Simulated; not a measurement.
# Sr, PBE: a self-consistent calculation at fixed positions

Program: an electronic-structure code (development build), plane waves with its own PAW datasets. The system is an isolated atom, molecule or cluster in a periodic box.

## Input

Lengths are in Å, energies in eV and positions fractional. Keys for the starting density, mixing and convergence are left out.

```yaml
crystal:
  lattice:
    - [6.940341, 0.0, 0.0]
    - [0.0, 7.071156, 0.0]
    - [0.0, 0.0, 6.701149]
  atoms:
    - { symbol: Sr, position: [0.102429, 0.845237, 0.000828] }
kpoints:
  mp_grid: { grid: [1, 1, 1], shift: [0.0, 0.0, 0.0] }
magnetization:
  spin_polarized: false
scf:
  occupations: { method: fermi_dirac }
  lower_state_search: "off"
hamiltonian:
  pseudopotentials: { kind: paw }
  xc: pbe
basis:
  ecutwfc: 420
```

## Result

- Free energy: -3543.5617 eV per cell, -3543.5617 eV per atom (its zero depends on the PAW datasets)
- Energy extrapolated to zero smearing: -3543.5617 eV per cell
- Valence electrons: 10
- k-points at the start of the run: 1
- Spin: not polarised

Electrons near each atom are the smooth valence density's integral over a sphere (radii in Å: Sr 1.40). The spheres may overlap, only waves up to 11 Å⁻¹ are summed, and the values aren't ionic charges.

| Atom | Electrons |
|---|---|
| Sr 1 | 7.84 |

Long-wave Fourier components of the smooth valence density, as its integral over the cell times exp(-iG·r), in electrons:

| h k l | d, Å | Re | Im |
|---|---|---|---|
| 0 1 0 | 7.071 | 4.52 | 6.63 |
| 1 0 0 | 6.940 | 6.36 | -4.77 |
| 0 0 1 | 6.701 | 7.81 | -0.04 |
| 1 1 0 | 4.953 | 6.45 | 2.20 |
| 1 -1 0 | 4.953 | -0.31 | -6.81 |
| 0 1 1 | 4.864 | 3.82 | 5.54 |
| 0 1 -1 | 4.864 | 3.76 | 5.58 |
| 1 0 1 | 4.821 | 5.33 | -4.04 |
| 1 0 -1 | 4.821 | 5.37 | -3.99 |
| 1 1 1 | 3.983 | 5.61 | 1.88 |
| 1 1 -1 | 3.983 | 5.59 | 1.94 |
| 1 -1 1 | 3.983 | -0.30 | -5.91 |
| 1 -1 -1 | 3.983 | -0.24 | -5.92 |
| 0 2 0 | 3.536 | -1.99 | 5.08 |

This state isn't known to be the ground state.
